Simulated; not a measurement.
# Rh4C10, r2SCAN: a self-consistent calculation at fixed positions

Program: an electronic-structure code (development build), plane waves with its own PAW datasets. The cell is a known structure type with other elements put in, at an estimated volume. It was generated, and needn't be a real material.

## Input

Lengths are in Å, energies in eV and positions fractional. Keys for the starting density, mixing and convergence are left out.

```yaml
crystal:
  lattice:
    - [0.0, 4.649937, 0.0]
    - [5.57711, -2.324968, 0.0]
    - [0.632899, 0.0, -5.199561]
  atoms:
    - { symbol: Rh, position: [0.3902, 0.2184, 0.928] }
    - { symbol: Rh, position: [0.1718, 0.7816, 0.572] }
    - { symbol: Rh, position: [0.6098, 0.7816, 0.072] }
    - { symbol: Rh, position: [0.8282, 0.2184, 0.428] }
    - { symbol: C, position: [0.7895, 0.445, 0.682] }
    - { symbol: C, position: [0.3445, 0.555, 0.818] }
    - { symbol: C, position: [0.2105, 0.555, 0.318] }
    - { symbol: C, position: [0.6555, 0.445, 0.182] }
    - { symbol: C, position: [0.575, 0.0, 0.75] }
    - { symbol: C, position: [0.425, 0.0, 0.25] }
    - { symbol: C, position: [0.2126, 0.1812, 0.579] }
    - { symbol: C, position: [0.0314, 0.8188, 0.921] }
    - { symbol: C, position: [0.7874, 0.8188, 0.421] }
    - { symbol: C, position: [0.9686, 0.1812, 0.079] }
kpoints:
  mp_grid: { grid: [4, 3, 4], shift: [0.0, 0.5, 0.5] }
magnetization:
  spin_polarized: false
scf:
  occupations: { method: fermi_dirac }
  lower_state_search: "off"
hamiltonian:
  pseudopotentials: { kind: paw }
  xc: r2scan
basis:
  ecutwfc: 500
```

## Result

- Free energy: -28141.9279 eV per cell, -2010.1377 eV per atom (its zero depends on the PAW datasets)
- Energy extrapolated to zero smearing: -28141.8050 eV per cell
- Valence electrons: 108
- k-points at the start of the run: 24
- Spin: not polarised

Electrons near each atom are the smooth valence density's integral over a sphere (radii in Å: Rh 1.40, C 1.06). The spheres may overlap, only waves up to 11 Å⁻¹ are summed, and the values aren't ionic charges.

| Atom | Electrons |
|---|---|
| Rh 1 | 17.10 |
| Rh 2 | 17.10 |
| Rh 3 | 17.10 |
| Rh 4 | 17.10 |
| C 5 | 3.48 |
| C 6 | 3.48 |
| C 7 | 3.48 |
| C 8 | 3.48 |
| C 9 | 3.72 |
| C 10 | 3.72 |
| C 11 | 3.53 |
| C 12 | 3.53 |
| C 13 | 3.53 |
| C 14 | 3.53 |

Long-wave Fourier components of the smooth valence density, as its integral over the cell times exp(-iG·r), in electrons:

| h k l | d, Å | Re | Im |
|---|---|---|---|
| 0 1 0 | 5.536 | 11.2 | 0.00 |
| 1 0 0 | 4.287 | -7.88 | 0.00 |
| 1 -1 0 | 4.287 | -7.88 | 0.00 |
| 1 0 1 | 3.386 | -9.10 | 0.00 |
| 1 -1 -1 | 3.386 | 9.10 | 0.00 |
| 1 0 -1 | 3.234 | -38.2 | 0.00 |
| 1 -1 1 | 3.234 | 38.2 | 0.00 |
| 1 1 0 | 2.891 | 2.84 | 0.00 |
| 1 -2 0 | 2.891 | 2.84 | 0.00 |
| 0 2 0 | 2.768 | -31.4 | 0.00 |
| 1 1 1 | 2.635 | -31.9 | 0.00 |
| 1 -2 -1 | 2.635 | 31.9 | 0.00 |
| 0 0 2 | 2.600 | 18.4 | 0.00 |
| 0 1 2 | 2.471 | 26.7 | 0.00 |

This state isn't known to be the ground state.
